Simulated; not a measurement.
# NaRhRb2F6, a composed functional: a self-consistent calculation at fixed positions

Program: an electronic-structure code (development build), plane waves with its own PAW datasets. The cell is strained, with displaced atoms. It was generated, and needn't be a real material.

## Input

Lengths are in Å, energies in eV and positions fractional. Keys for the starting density, mixing and convergence are left out.

```yaml
crystal:
  lattice:
    - [0.016158, 4.214172, 4.156712]
    - [4.218885, -0.019149, 4.192018]
    - [4.257782, 4.288376, -0.058046]
  atoms:
    - { symbol: Na, position: [0.495886, 0.508255, 0.501581] }
    - { symbol: Rh, position: [0.000803, 0.998199, 0.001151] }
    - { symbol: Rb, position: [0.257014, 0.251051, 0.247922] }
    - { symbol: Rb, position: [0.745287, 0.753405, 0.754818] }
    - { symbol: F, position: [0.765526, 0.232353, 0.236692] }
    - { symbol: F, position: [0.229662, 0.757307, 0.244529] }
    - { symbol: F, position: [0.23534, 0.770027, 0.763757] }
    - { symbol: F, position: [0.778934, 0.238829, 0.756977] }
    - { symbol: F, position: [0.237664, 0.234909, 0.769663] }
    - { symbol: F, position: [0.770662, 0.763329, 0.238834] }
kpoints:
  mp_grid: { grid: [4, 4, 4], shift: [0.5, 0.5, 0.0] }
magnetization:
  spin_polarized: false
scf:
  occupations: { method: gaussian, width: 0.0231 }
  lower_state_search: "off"
hamiltonian:
  pseudopotentials: { kind: paw }
  xc: { exchange: slater, correlation: lda }
basis:
  ecutwfc: 420
```

## Result

- Free energy: -18856.6157 eV per cell, -1885.6616 eV per atom (its zero depends on the PAW datasets)
- Energy extrapolated to zero smearing: -18856.6157 eV per cell
- Valence electrons: 86
- k-points at the start of the run: 32
- Spin: not polarised

Electrons near each atom are the smooth valence density's integral over a sphere (radii in Å: Na 1.40, Rh 1.40, Rb 1.40, F 0.96). The spheres may overlap, only waves up to 11 Å⁻¹ are summed, and the values aren't ionic charges.

| Atom | Electrons |
|---|---|
| Na 1 | 8.49 |
| Rh 2 | 16.69 |
| Rb 3 | 7.45 |
| Rb 4 | 7.44 |
| F 5 | 6.68 |
| F 6 | 6.67 |
| F 7 | 6.69 |
| F 8 | 6.68 |
| F 9 | 6.68 |
| F 10 | 6.69 |

Long-wave Fourier components of the smooth valence density, as its integral over the cell times exp(-iG·r), in electrons:

| h k l | d, Å | Re | Im |
|---|---|---|---|
| 0 0 1 | 4.952 | 9.24 | -0.06 |
| 0 1 0 | 4.892 | 9.59 | 0.55 |
| 1 1 1 | 4.862 | 10.5 | 0.14 |
| 1 0 0 | 4.838 | 10.1 | -0.36 |
| 1 0 1 | 4.260 | 21.5 | -0.18 |
| 0 1 1 | 4.230 | 21.5 | -0.21 |
| 1 1 0 | 4.203 | 21.4 | 0.08 |
| 0 1 -1 | 3.025 | 14.9 | -0.73 |
| 1 1 2 | 3.021 | 15.0 | -1.12 |
| 1 0 -1 | 2.989 | 14.8 | 0.04 |
| 1 -1 0 | 2.982 | 14.9 | 0.42 |
| 1 2 1 | 2.974 | 14.8 | -0.26 |
| 2 1 1 | 2.959 | 15.0 | 0.69 |
| 1 0 2 | 2.590 | 2.31 | -0.21 |

This state isn't known to be the ground state.
